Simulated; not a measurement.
# CrMnCa3, a composed functional: a self-consistent calculation at fixed positions

Program: an electronic-structure code (development build), plane waves with its own PAW datasets. The cell is a known structure type with other elements put in, at an estimated volume. It was generated, and needn't be a real material.

## Input

Lengths are in Å, energies in eV and positions fractional. Keys for the starting density, mixing and convergence are left out.

```yaml
crystal:
  lattice:
    - [4.826138, 0.0, 0.0]
    - [0.0, 4.826138, 0.0]
    - [0.0, 0.0, 4.826138]
  atoms:
    - { symbol: Cr, position: [0.5, 0.5, 0.5] }
    - { symbol: Mn, position: [0.0, 0.0, 0.0] }
    - { symbol: Ca, position: [0.0, 0.5, 0.5] }
    - { symbol: Ca, position: [0.5, 0.0, 0.5] }
    - { symbol: Ca, position: [0.5, 0.5, 0.0] }
kpoints:
  mp_grid: { grid: [2, 2, 2], shift: [0, 0, 0] }
magnetization:
  spin_polarized: false
scf:
  occupations: { method: fermi_dirac }
hamiltonian:
  pseudopotentials: { kind: paw }
  xc:
    exchange: pbe
    correlation: pbe
    exx: { coeff: 0.174, omega: 0.142 }
basis:
  ecutwfc: 420
```

## Result

The hybrid ran on the mesh above. Its free energy and density were then corrected to a 4×4×4 mesh, by adding the change that a PBE run showed between the two meshes.

- Free energy: -12715.5925 eV per cell, -2543.1185 eV per atom (its zero depends on the PAW datasets)
- Valence electrons: 59
- k-points at the start of the run: 4
- Spin: not polarised

Electrons near each atom are the smooth valence density's integral over a sphere (radii in Å: Cr 1.40, Mn 1.40, Ca 1.40). The spheres may overlap, only waves up to 11 Å⁻¹ are summed, and the values aren't ionic charges.

| Atom | Electrons |
|---|---|
| Cr 1 | 13.90 |
| Mn 2 | 13.93 |
| Ca 3 | 8.84 |
| Ca 4 | 8.84 |
| Ca 5 | 8.84 |

Long-wave Fourier components of the smooth valence density, as its integral over the cell times exp(-iG·r), in electrons:

| h k l | d, Å | Re | Im |
|---|---|---|---|
| 0 0 1 | 4.826 | -6.81 | 0.00 |
| 0 1 0 | 4.826 | -6.81 | 0.00 |
| 1 0 0 | 4.826 | -6.81 | 0.00 |
| 0 1 1 | 3.413 | 15.3 | 0.00 |
| 0 1 -1 | 3.413 | 15.3 | 0.00 |
| 1 0 1 | 3.413 | 15.3 | 0.00 |
| 1 0 -1 | 3.413 | 15.3 | 0.00 |
| 1 1 0 | 3.413 | 15.3 | 0.00 |
| 1 -1 0 | 3.413 | 15.3 | 0.00 |
| 1 1 1 | 2.786 | 16.7 | 0.00 |
| 1 1 -1 | 2.786 | 16.7 | 0.00 |
| 1 -1 1 | 2.786 | 16.7 | 0.00 |
| 1 -1 -1 | 2.786 | 16.7 | 0.00 |
| 0 0 2 | 2.413 | 30.5 | 0.00 |

A later search on this cell and these settings reached a state 47 meV per atom lower, so the state above isn't the ground state.
